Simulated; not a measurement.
# Hg6Lu8, PBE: a self-consistent calculation at fixed positions

Program: an electronic-structure code (development build), plane waves with its own PAW datasets. The cell is a known structure type with other elements put in, at an estimated volume. It was generated, and needn't be a real material.

## Input

Lengths are in Å, energies in eV and positions fractional. Keys for the starting density, mixing and convergence are left out.

```yaml
crystal:
  lattice:
    - [-4.426811, 4.426811, 4.426811]
    - [4.426811, -4.426811, 4.426811]
    - [4.426811, 4.426811, -4.426811]
  atoms:
    - { symbol: Hg, position: [0.25, 0.625, 0.375] }
    - { symbol: Hg, position: [0.375, 0.25, 0.625] }
    - { symbol: Hg, position: [0.75, 0.875, 0.125] }
    - { symbol: Hg, position: [0.125, 0.75, 0.875] }
    - { symbol: Hg, position: [0.625, 0.375, 0.25] }
    - { symbol: Hg, position: [0.875, 0.125, 0.75] }
    - { symbol: Lu, position: [0.148, 0.148, 0.148] }
    - { symbol: Lu, position: [0.852, 0.5, 0.0] }
    - { symbol: Lu, position: [0.5, 0.0, 0.352] }
    - { symbol: Lu, position: [0.0, 0.852, 0.5] }
    - { symbol: Lu, position: [0.352, 0.5, 0.0] }
    - { symbol: Lu, position: [0.648, 0.648, 0.648] }
    - { symbol: Lu, position: [0.0, 0.352, 0.5] }
    - { symbol: Lu, position: [0.5, 0.0, 0.852] }
kpoints:
  mp_grid: { grid: [3, 3, 3], shift: [0.5, 0.5, 0.5] }
magnetization:
  spin_polarized: false
scf:
  occupations: { method: fermi_dirac }
  lower_state_search: "off"
hamiltonian:
  pseudopotentials: { kind: paw }
  xc: pbe
basis:
  ecutwfc: 420
```

## Result

- Free energy: -200743.9386 eV per cell, -14338.8528 eV per atom (its zero depends on the PAW datasets)
- Energy extrapolated to zero smearing: -200743.6590 eV per cell
- Valence electrons: 320
- k-points at the start of the run: 4
- Spin: not polarised

Electrons near each atom are the smooth valence density's integral over a sphere (radii in Å: Hg 1.40, Lu 1.40). The spheres may overlap, only waves up to 11 Å⁻¹ are summed, and the values aren't ionic charges.

| Atom | Electrons |
|---|---|
| Hg 1 | 18.79 |
| Hg 2 | 18.79 |
| Hg 3 | 18.79 |
| Hg 4 | 18.79 |
| Hg 5 | 18.79 |
| Hg 6 | 18.79 |
| Lu 7 | 22.83 |
| Lu 8 | 22.83 |
| Lu 9 | 22.83 |
| Lu 10 | 22.83 |
| Lu 11 | 22.83 |
| Lu 12 | 22.83 |
| Lu 13 | 22.83 |
| Lu 14 | 22.83 |

Long-wave Fourier components of the smooth valence density, as its integral over the cell times exp(-iG·r), in electrons:

| h k l | d, Å | Re | Im |
|---|---|---|---|
| 0 1 1 | 3.615 | -19.8 | 4.31 |
| 0 1 -2 | 3.615 | -19.8 | 4.31 |
| 0 2 -1 | 3.615 | 19.8 | 4.31 |
| 1 0 1 | 3.615 | -19.8 | 4.31 |
| 1 0 -2 | 3.615 | 19.8 | -4.31 |
| 1 1 0 | 3.615 | -19.8 | 4.31 |
| 1 1 -2 | 3.615 | 19.8 | -4.31 |
| 1 -2 0 | 3.615 | -19.8 | 4.31 |
| 1 -2 1 | 3.615 | 19.8 | -4.31 |
| 2 0 -1 | 3.615 | -19.8 | -4.31 |
| 2 -1 0 | 3.615 | 19.8 | 4.31 |
| 2 -1 -1 | 3.615 | 19.8 | 4.31 |
| 0 0 2 | 3.130 | 24.4 | 0.00 |
| 0 2 0 | 3.130 | 24.4 | 0.00 |

This state isn't known to be the ground state.
